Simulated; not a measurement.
# Cs4Hg4Cl12, a composed functional: a self-consistent calculation at fixed positions

Program: an electronic-structure code (development build), plane waves with its own PAW datasets. The cell is strained, with displaced atoms. It was generated, and needn't be a real material.

## Input

Lengths are in Å, energies in eV and positions fractional. Keys for the starting density, mixing and convergence are left out.

```yaml
crystal:
  lattice:
    - [5.339684, 5.707253, -5.441981]
    - [-5.228469, 5.466671, 5.312614]
    - [5.414638, -0.009076, 5.507859]
  atoms:
    - { symbol: Cs, position: [0.000441, 0.996556, 0.002359] }
    - { symbol: Cs, position: [0.502101, 0.503027, 0.002247] }
    - { symbol: Cs, position: [0.744339, 0.246189, 0.492564] }
    - { symbol: Cs, position: [0.246663, 0.748738, 0.491724] }
    - { symbol: Hg, position: [0.253885, 0.245804, 0.500558] }
    - { symbol: Hg, position: [0.744267, 0.746011, 0.501466] }
    - { symbol: Hg, position: [0.509655, 0.006366, 0.00121] }
    - { symbol: Hg, position: [0.997823, 0.497798, 0.993798] }
    - { symbol: Cl, position: [0.374917, 0.129441, 0.744168] }
    - { symbol: Cl, position: [0.867357, 0.62125, 0.755099] }
    - { symbol: Cl, position: [0.130094, 0.380267, 0.248503] }
    - { symbol: Cl, position: [0.628169, 0.876649, 0.241945] }
    - { symbol: Cl, position: [0.995568, 0.997083, 0.499495] }
    - { symbol: Cl, position: [0.497179, 0.500179, 0.500636] }
    - { symbol: Cl, position: [0.749283, 0.247344, 0.993665] }
    - { symbol: Cl, position: [0.243109, 0.745573, 0.999723] }
    - { symbol: Cl, position: [0.369335, 0.115097, 0.255834] }
    - { symbol: Cl, position: [0.873688, 0.622854, 0.253078] }
    - { symbol: Cl, position: [0.128227, 0.370221, 0.757501] }
    - { symbol: Cl, position: [0.61489, 0.872198, 0.748292] }
kpoints:
  mp_grid: { grid: [2, 2, 3], shift: [0.0, 0.0, 0.0] }
magnetization:
  spin_polarized: false
scf:
  occupations: { method: cold, width: 0.0161 }
  lower_state_search: "off"
hamiltonian:
  pseudopotentials: { kind: paw }
  xc: { exchange: pbe, correlation: pbe }
basis:
  ecutwfc: 420
```

## Result

- Free energy: -90914.2425 eV per cell, -4545.7121 eV per atom (its zero depends on the PAW datasets)
- Energy extrapolated to zero smearing: -90914.2422 eV per cell
- Valence electrons: 200
- k-points at the start of the run: 8
- Spin: not polarised

Electrons near each atom are the smooth valence density's integral over a sphere (radii in Å: Cs 1.40, Hg 1.40, Cl 1.28). The spheres may overlap, only waves up to 11 Å⁻¹ are summed, and the values aren't ionic charges.

| Atom | Electrons |
|---|---|
| Cs 1 | 6.67 |
| Cs 2 | 6.67 |
| Cs 3 | 6.67 |
| Cs 4 | 6.67 |
| Hg 5 | 18.36 |
| Hg 6 | 18.35 |
| Hg 7 | 18.36 |
| Hg 8 | 18.36 |
| Cl 9 | 6.17 |
| Cl 10 | 6.17 |
| Cl 11 | 6.16 |
| Cl 12 | 6.18 |
| Cl 13 | 6.15 |
| Cl 14 | 6.16 |
| Cl 15 | 6.16 |
| Cl 16 | 6.15 |
| Cl 17 | 6.16 |
| Cl 18 | 6.15 |
| Cl 19 | 6.16 |
| Cl 20 | 6.16 |

Long-wave Fourier components of the smooth valence density, as its integral over the cell times exp(-iG·r), in electrons:

| h k l | d, Å | Re | Im |
|---|---|---|---|
| 1 0 0 | 9.111 | -1.46 | 1.14 |
| 0 1 0 | 8.843 | -0.02 | -0.49 |
| 0 0 1 | 7.723 | 0.23 | 0.14 |
| 1 -1 0 | 7.535 | 0.20 | -0.50 |
| 1 0 -1 | 5.926 | 2.17 | 1.47 |
| 1 0 1 | 5.856 | 1.44 | 1.70 |
| 0 1 1 | 5.842 | 0.11 | -1.59 |
| 0 1 -1 | 5.792 | -1.37 | 0.61 |
| 1 1 0 | 5.585 | -66.2 | 0.62 |
| 1 -1 -1 | 5.440 | -66.1 | 1.44 |
| 1 -1 1 | 5.347 | -65.9 | 2.12 |
| 2 -1 0 | 4.636 | -1.42 | -2.08 |
| 2 0 0 | 4.555 | -1.10 | -2.64 |
| 1 1 -1 | 4.530 | -0.75 | 2.94 |

This state isn't known to be the ground state.
